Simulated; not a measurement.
# O6Se2Ag6N2, r2SCAN: a self-consistent calculation at fixed positions

Program: an electronic-structure code (development build), plane waves with its own PAW datasets. The cell is a slab in vacuum. It was generated, and needn't be a real material.

## Input

Lengths are in Å, energies in eV and positions fractional. Keys for the starting density, mixing and convergence are left out.

```yaml
crystal:
  lattice:
    - [8.207079, 0.0, 0.0]
    - [-4.122594, -7.120139, 0.0]
    - [0.0, 0.0, 10.66181]
  atoms:
    - { symbol: O, position: [0.404396, 0.937436, 0.253081] }
    - { symbol: O, position: [0.115374, 0.595364, 0.250424] }
    - { symbol: O, position: [0.068412, 0.889916, 0.252381] }
    - { symbol: O, position: [0.39805, 0.267862, 0.084868] }
    - { symbol: O, position: [0.738023, 0.560544, 0.082403] }
    - { symbol: O, position: [0.449444, 0.605032, 0.084371] }
    - { symbol: Se, position: [0.197217, 0.809439, 0.193794] }
    - { symbol: Se, position: [0.527393, 0.474779, 0.029797] }
    - { symbol: Ag, position: [0.791232, 0.678221, 0.309518] }
    - { symbol: Ag, position: [0.475062, 0.207984, 0.306357] }
    - { symbol: Ag, position: [0.327341, 0.53016, 0.309472] }
    - { symbol: Ag, position: [0.655792, 0.88441, 0.142994] }
    - { symbol: Ag, position: [0.12699, 0.201093, 0.141396] }
    - { symbol: Ag, position: [0.806954, 0.346618, 0.136564] }
    - { symbol: "N", position: [0.191259, 0.802897, 0.044814] }
    - { symbol: "N", position: [0.865808, 0.144072, 0.213675] }
kpoints:
  mp_grid: { grid: [3, 3, 1], shift: [0.0, 0.0, 0.0] }
magnetization:
  spin_polarized: false
scf:
  occupations: { method: fermi_dirac }
  lower_state_search: "off"
hamiltonian:
  pseudopotentials: { kind: paw }
  xc: r2scan
basis:
  ecutwfc: 500
```

## Result

- Free energy: -60737.9440 eV per cell, -3796.1215 eV per atom (its zero depends on the PAW datasets)
- Energy extrapolated to zero smearing: -60737.7227 eV per cell
- Valence electrons: 192
- k-points at the start of the run: 5
- Spin: not polarised

Electrons near each atom are the smooth valence density's integral over a sphere (radii in Å: O 0.95, Se 1.40, Ag 1.40, N 1.02). The spheres may overlap, only waves up to 11 Å⁻¹ are summed, and the values aren't ionic charges.

| Atom | Electrons |
|---|---|
| O 1 | 5.89 |
| O 2 | 5.81 |
| O 3 | 5.85 |
| O 4 | 5.88 |
| O 5 | 5.85 |
| O 6 | 5.86 |
| Se 7 | 18.65 |
| Se 8 | 17.97 |
| Ag 9 | 17.86 |
| Ag 10 | 17.92 |
| Ag 11 | 17.87 |
| Ag 12 | 17.99 |
| Ag 13 | 18.04 |
| Ag 14 | 17.97 |
| N 15 | 4.95 |
| N 16 | 4.57 |

Long-wave Fourier components of the smooth valence density, as its integral over the cell times exp(-iG·r), in electrons:

| h k l | d, Å | Re | Im |
|---|---|---|---|
| 0 0 1 | 10.662 | 56.6 | -143 |
| 0 1 0 | 7.120 | -21.8 | 3.96 |
| 1 -1 0 | 7.119 | 16.4 | -14.0 |
| 1 0 0 | 7.102 | -22.6 | -4.17 |
| 0 1 1 | 5.921 | -1.01 | -1.08 |
| 0 1 -1 | 5.921 | -12.7 | -13.9 |
| 1 -1 1 | 5.920 | -0.17 | 0.26 |
| 1 -1 -1 | 5.920 | 16.9 | 5.70 |
| 1 0 1 | 5.911 | -12.5 | 14.6 |
| 1 0 -1 | 5.911 | 0.32 | -1.34 |
| 0 0 2 | 5.331 | -52.4 | -47.2 |
| 0 1 2 | 4.267 | -26.1 | -21.8 |
| 0 1 -2 | 4.267 | -3.66 | -0.11 |
| 1 -1 2 | 4.267 | 31.6 | 8.35 |

This state isn't known to be the ground state.
